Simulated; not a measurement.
# Mg2Mn4O8, PBE: a self-consistent calculation at fixed positions

Program: an electronic-structure code (development build), plane waves with its own PAW datasets. The cell matches entry 1528844 of the Crystallography Open Database, at 0.990 times its volume per atom.

## Input

Lengths are in Å, energies in eV and positions fractional. Keys for the starting density, mixing and convergence are left out.

```yaml
crystal:
  lattice:
    - [0.0, 5.707029, 0.0]
    - [5.707029, 0.0, 0.0]
    - [2.853515, 2.853515, -4.625813]
  atoms:
    - { symbol: Mg, position: [0.0, 0.0, 0.0] }
    - { symbol: Mg, position: [0.75, 0.25, 0.5] }
    - { symbol: Mn, position: [0.875, 0.625, 0.75] }
    - { symbol: Mn, position: [0.375, 0.625, 0.25] }
    - { symbol: Mn, position: [0.375, 0.625, 0.75] }
    - { symbol: Mn, position: [0.375, 0.125, 0.25] }
    - { symbol: O, position: [0.624, 0.377, 0.246] }
    - { symbol: O, position: [0.127, 0.38, 0.746] }
    - { symbol: O, position: [0.13, 0.377, 0.246] }
    - { symbol: O, position: [0.127, 0.874, 0.746] }
    - { symbol: O, position: [0.126, 0.873, 0.254] }
    - { symbol: O, position: [0.623, 0.376, 0.754] }
    - { symbol: O, position: [0.62, 0.873, 0.254] }
    - { symbol: O, position: [0.623, 0.87, 0.754] }
kpoints:
  mp_grid: { grid: [4, 4, 4], shift: [0.0, 0.0, 0.5] }
magnetization:
  spin_polarized: false
scf:
  occupations: { method: fermi_dirac, width: 0.1204 }
  lower_state_search: "off"
hamiltonian:
  pseudopotentials: { kind: paw }
  xc: pbe
basis:
  ecutwfc: 420
```

## Result

- Free energy: -23983.1263 eV per cell, -1713.0805 eV per atom (its zero depends on the PAW datasets)
- Energy extrapolated to zero smearing: -23982.6194 eV per cell
- Valence electrons: 128
- k-points at the start of the run: 11
- Spin: not polarised

Electrons near each atom are the smooth valence density's integral over a sphere (radii in Å: Mg 1.40, Mn 1.40, O 0.95). The spheres may overlap, only waves up to 11 Å⁻¹ are summed, and the values aren't ionic charges.

| Atom | Electrons |
|---|---|
| Mg 1 | 10.51 |
| Mg 2 | 10.51 |
| Mn 3 | 14.76 |
| Mn 4 | 14.76 |
| Mn 5 | 14.76 |
| Mn 6 | 14.76 |
| O 7 | 5.68 |
| O 8 | 5.68 |
| O 9 | 5.68 |
| O 10 | 5.68 |
| O 11 | 5.68 |
| O 12 | 5.68 |
| O 13 | 5.68 |
| O 14 | 5.68 |

Long-wave Fourier components of the smooth valence density, as its integral over the cell times exp(-iG·r), in electrons:

| h k l | d, Å | Re | Im |
|---|---|---|---|
| 0 1 1 | 4.857 | -9.96 | -9.96 |
| 1 0 1 | 4.857 | -9.96 | 9.96 |
| 0 1 0 | 4.857 | -9.96 | 9.96 |
| 1 0 0 | 4.857 | -9.96 | -9.96 |
| 1 1 0 | 3.041 | 14.3 | 0.00 |
| 1 1 2 | 3.041 | 14.3 | 0.00 |
| 1 -1 1 | 3.041 | 14.3 | 0.00 |
| 1 -1 -1 | 3.041 | 14.3 | 0.00 |
| 0 2 1 | 2.853 | 14.0 | 0.00 |
| 2 0 1 | 2.853 | 14.0 | 0.00 |
| 0 1 -1 | 2.713 | 20.3 | 20.3 |
| 1 0 -1 | 2.713 | 20.3 | -20.3 |
| 0 1 2 | 2.713 | 20.3 | -20.3 |
| 1 0 2 | 2.713 | 20.3 | 20.3 |

This state isn't known to be the ground state.
